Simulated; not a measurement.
# TiAl8N9, PBE: a self-consistent calculation at fixed positions

Program: an electronic-structure code (development build), plane waves with its own PAW datasets. The cell is a slab in vacuum. It was generated, and needn't be a real material.

## Input

Lengths are in Å, energies in eV and positions fractional. Keys for the starting density, mixing and convergence are left out.

```yaml
crystal:
  lattice:
    - [9.47064131, 0.0, 0.0]
    - [-4.73532066, 8.20181597, 0.0]
    - [0.0, 0.0, 12.0]
  atoms:
    - { symbol: Ti, position: [0.0, 0.0, 0.5], spin: 2.0 }
    - { symbol: Al, position: [0.0, 0.333333333, 0.5] }
    - { symbol: Al, position: [0.0, 0.666666667, 0.5] }
    - { symbol: Al, position: [0.333333333, 0.0, 0.5] }
    - { symbol: Al, position: [0.333333333, 0.333333333, 0.5] }
    - { symbol: Al, position: [0.333333333, 0.666666667, 0.5] }
    - { symbol: Al, position: [0.666666667, 0.0, 0.5] }
    - { symbol: Al, position: [0.666666667, 0.333333333, 0.5] }
    - { symbol: Al, position: [0.666666667, 0.666666667, 0.5] }
    - { symbol: "N", position: [0.111111111, 0.222222222, 0.5] }
    - { symbol: "N", position: [0.111111111, 0.555555556, 0.5] }
    - { symbol: "N", position: [0.111111111, 0.888888889, 0.5] }
    - { symbol: "N", position: [0.444444444, 0.222222222, 0.5] }
    - { symbol: "N", position: [0.444444444, 0.555555556, 0.5] }
    - { symbol: "N", position: [0.444444444, 0.888888889, 0.5] }
    - { symbol: "N", position: [0.777777778, 0.222222222, 0.5] }
    - { symbol: "N", position: [0.777777778, 0.555555556, 0.5] }
    - { symbol: "N", position: [0.777777778, 0.888888889, 0.5] }
kpoints:
  mp_grid: { grid: [3, 3, 1], shift: [0.0, 0.0, 0.0] }
magnetization:
  spin_polarized: true
scf:
  occupations: { method: fermi_dirac }
hamiltonian:
  pseudopotentials: { kind: paw }
  xc: pbe
basis:
  ecutwfc: 420
total_charge: -1
```

## Result

- Free energy: -10269.9216 eV per cell, -570.5512 eV per atom (its zero depends on the PAW datasets)
- Energy extrapolated to zero smearing: -10269.8814 eV per cell
- Valence electrons: 82
- k-points at the start of the run: 3
- Spin: collinear
- Total spin moment of the cell: about 0.2 μB

Electrons near each atom are the smooth valence density's integral over a sphere (radii in Å: Ti 1.40, Al 1.40, N 1.02). The spheres may overlap, only waves up to 11 Å⁻¹ are summed, and the values aren't ionic charges. The spin moments are the program's own, from other spheres that don't overlap.

| Atom | Electrons | Spin moment, μB |
|---|---|---|
| Ti 1 | 12.08 | 0.15 |
| Al 2 | 3.26 | 0.00 |
| Al 3 | 3.26 | 0.00 |
| Al 4 | 3.26 | 0.00 |
| Al 5 | 3.26 | 0.00 |
| Al 6 | 3.27 | 0.00 |
| Al 7 | 3.26 | 0.00 |
| Al 8 | 3.27 | 0.00 |
| Al 9 | 3.26 | 0.00 |
| N 10 | 5.12 | -0.01 |
| N 11 | 5.08 | 0.00 |
| N 12 | 5.12 | -0.01 |
| N 13 | 5.08 | 0.00 |
| N 14 | 5.08 | 0.00 |
| N 15 | 5.08 | 0.00 |
| N 16 | 5.08 | 0.00 |
| N 17 | 5.08 | 0.00 |
| N 18 | 5.12 | -0.01 |

Long-wave Fourier components of the smooth valence density, as its integral over the cell times exp(-iG·r), in electrons:

| h k l | d, Å | Re | Im |
|---|---|---|---|
| 0 0 1 | 12.000 | -77.7 | 0.00 |
| 1 0 0 | 8.202 | 8.81 | 0.03 |
| 1 -1 0 | 8.202 | 8.81 | -0.03 |
| 0 1 0 | 8.202 | 8.81 | -0.03 |
| 1 0 1 | 6.771 | -8.50 | -0.02 |
| 1 0 -1 | 6.771 | -8.50 | -0.02 |
| 0 1 1 | 6.771 | -8.50 | 0.02 |
| 0 1 -1 | 6.771 | -8.50 | 0.02 |
| 1 -1 1 | 6.771 | -8.50 | 0.02 |
| 1 -1 -1 | 6.771 | -8.50 | 0.02 |
| 0 0 2 | 6.000 | 67.6 | 0.00 |
| 1 0 2 | 4.843 | 7.86 | 0.00 |
| 1 0 -2 | 4.843 | 7.86 | 0.00 |
| 0 1 2 | 4.843 | 7.86 | 0.00 |

This state isn't known to be the ground state.
